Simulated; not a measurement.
# Cu2Se2Fe2O2, PBE +U: a self-consistent calculation at fixed positions

Program: an electronic-structure code (development build), plane waves with its own PAW datasets. The cell is a known structure type with other elements put in, then strained and with its atoms displaced. It was generated, and needn't be a real material.

## Input

Lengths are in Å, energies in eV and positions fractional. Keys for the starting density, mixing and convergence are left out.

```yaml
crystal:
  lattice:
    - [3.844475, -0.015143, -0.003274]
    - [-0.015143, 3.882712, -0.029067]
    - [-0.007405, -0.065749, 8.627495]
  atoms:
    - { symbol: Cu, position: [0.723946, 0.222245, 0.483354] }
    - { symbol: Cu, position: [0.19873, 0.733589, 0.496392] }
    - { symbol: Se, position: [0.241704, 0.263863, 0.339381] }
    - { symbol: Se, position: [0.756367, 0.783102, 0.652657] }
    - { symbol: Fe, position: [0.281885, 0.759401, 0.004188] }
    - { symbol: Fe, position: [0.721596, 0.251809, 0.005074] }
    - { symbol: O, position: [0.254617, 0.226516, 0.921538] }
    - { symbol: O, position: [0.764767, 0.766387, 0.07766] }
kpoints:
  mp_grid: { grid: [5, 5, 2], shift: [0.0, 0.5, 0.0] }
magnetization:
  spin_polarized: true
scf:
  occupations: { method: fermi_dirac, width: 0.0108 }
hamiltonian:
  pseudopotentials: { kind: paw }
  xc: pbe
  hubbard:
    projectors: all-electron-ortho-atomic
    sites:
      - { species: Cu, l: d, u: 6.17, j: 0.73 }
      - { species: Fe, l: d, u: 3.25, j: 0.79 }
basis:
  ecutwfc: 420
```

## Result

- Free energy: -34278.6164 eV per cell, -4284.8271 eV per atom (its zero depends on the PAW datasets)
- Energy extrapolated to zero smearing: -34278.6154 eV per cell
- Valence electrons: 114
- k-points at the start of the run: 26
- Spin: collinear
- Total spin moment of the cell: about 0.2 μB

Electrons near each atom are the smooth valence density's integral over a sphere (radii in Å: Cu 1.40, Se 1.40, Fe 1.40, O 0.95). The spheres may overlap, only waves up to 11 Å⁻¹ are summed, and the values aren't ionic charges. The spin moments are the program's own, from other spheres that don't overlap.

| Atom | Electrons | Spin moment, μB |
|---|---|---|
| Cu 1 | 18.99 | 0.01 |
| Cu 2 | 19.01 | 0.01 |
| Se 3 | 15.20 | 0.01 |
| Se 4 | 15.17 | 0.02 |
| Fe 5 | 15.63 | -3.19 |
| Fe 6 | 15.57 | 3.21 |
| O 7 | 5.66 | 0.02 |
| O 8 | 5.69 | 0.01 |

Long-wave Fourier components of the smooth valence density, as its integral over the cell times exp(-iG·r), in electrons:

| h k l | d, Å | Re | Im |
|---|---|---|---|
| 0 0 1 | 8.627 | -12.7 | -3.59 |
| 0 0 2 | 4.313 | 54.6 | 2.17 |
| 0 1 0 | 3.882 | 4.52 | -0.06 |
| 1 0 0 | 3.844 | -0.88 | 0.62 |
| 0 1 -1 | 3.561 | 16.1 | -3.32 |
| 0 1 1 | 3.520 | -16.5 | 2.13 |
| 1 0 -1 | 3.514 | 6.41 | -0.85 |
| 1 0 1 | 3.509 | -21.1 | -1.11 |
| 0 1 -2 | 2.908 | -27.0 | 3.85 |
| 0 0 3 | 2.876 | 15.5 | -5.75 |
| 1 0 -2 | 2.873 | -26.5 | 1.68 |
| 1 0 2 | 2.867 | 22.2 | 0.90 |
| 0 1 2 | 2.864 | 30.2 | -0.80 |
| 1 -1 0 | 2.743 | -20.2 | -0.98 |

This state isn't known to be the ground state.
